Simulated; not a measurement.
# Si8Sr4, PBE: a self-consistent calculation at fixed positions

Program: an electronic-structure code (development build), plane waves with its own PAW datasets. The cell is strained, with displaced atoms. It was generated, and needn't be a real material.

## Input

Lengths are in Å, energies in eV and positions fractional. Keys for the starting density, mixing and convergence are left out.

```yaml
crystal:
  lattice:
    - [6.32651, -0.25991, -0.077397]
    - [-0.25991, 6.528564, -0.055443]
    - [-0.077397, -0.055443, 6.64248]
  atoms:
    - { symbol: Si, position: [0.085701, 0.087714, 0.090625] }
    - { symbol: Si, position: [0.170667, 0.847987, 0.340086] }
    - { symbol: Si, position: [0.414065, 0.910757, 0.598025] }
    - { symbol: Si, position: [0.336153, 0.161745, 0.830997] }
    - { symbol: Si, position: [0.587297, 0.404551, 0.90684] }
    - { symbol: Si, position: [0.661982, 0.657369, 0.657839] }
    - { symbol: Si, position: [0.906034, 0.587479, 0.418876] }
    - { symbol: Si, position: [0.833145, 0.337491, 0.154504] }
    - { symbol: Sr, position: [0.377498, 0.370032, 0.362871] }
    - { symbol: Sr, position: [0.874393, 0.131397, 0.635097] }
    - { symbol: Sr, position: [0.119638, 0.617677, 0.87335] }
    - { symbol: Sr, position: [0.627966, 0.876912, 0.122378] }
kpoints:
  mp_grid: { grid: [3, 3, 3], shift: [0.0, 0.5, 0.5] }
magnetization:
  spin_polarized: false
scf:
  occupations: { method: fermi_dirac }
  lower_state_search: "off"
hamiltonian:
  pseudopotentials: { kind: paw }
  xc: pbe
basis:
  ecutwfc: 420
```

## Result

- Free energy: -19266.9206 eV per cell, -1605.5767 eV per atom (its zero depends on the PAW datasets)
- Energy extrapolated to zero smearing: -19266.8711 eV per cell
- Valence electrons: 72
- k-points at the start of the run: 14
- Spin: not polarised

Electrons near each atom are the smooth valence density's integral over a sphere (radii in Å: Si 1.40, Sr 1.40). The spheres may overlap, only waves up to 11 Å⁻¹ are summed, and the values aren't ionic charges.

| Atom | Electrons |
|---|---|
| Si 1 | 3.47 |
| Si 2 | 3.51 |
| Si 3 | 3.55 |
| Si 4 | 3.61 |
| Si 5 | 3.63 |
| Si 6 | 3.51 |
| Si 7 | 3.51 |
| Si 8 | 3.50 |
| Sr 9 | 8.07 |
| Sr 10 | 8.07 |
| Sr 11 | 8.07 |
| Sr 12 | 8.07 |

Long-wave Fourier components of the smooth valence density, as its integral over the cell times exp(-iG·r), in electrons:

| h k l | d, Å | Re | Im |
|---|---|---|---|
| 0 0 1 | 6.640 | 0.73 | 0.55 |
| 0 1 0 | 6.512 | -0.08 | -1.02 |
| 1 0 0 | 6.310 | -0.07 | 0.52 |
| 1 -1 0 | 4.727 | -0.24 | 4.67 |
| 0 1 -1 | 4.692 | 0.03 | 4.72 |
| 1 0 -1 | 4.632 | 0.69 | -5.53 |
| 0 1 1 | 4.607 | 0.08 | 4.46 |
| 1 0 1 | 4.518 | -0.23 | 5.94 |
| 1 1 0 | 4.358 | -0.48 | 4.90 |
| 1 -1 -1 | 3.861 | -4.01 | 6.26 |
| 1 -1 1 | 3.841 | -4.87 | -4.82 |
| 1 1 -1 | 3.694 | -5.01 | -3.73 |
| 1 1 1 | 3.595 | -4.14 | 5.18 |
| 0 0 2 | 3.320 | -1.45 | -0.38 |

This state isn't known to be the ground state.
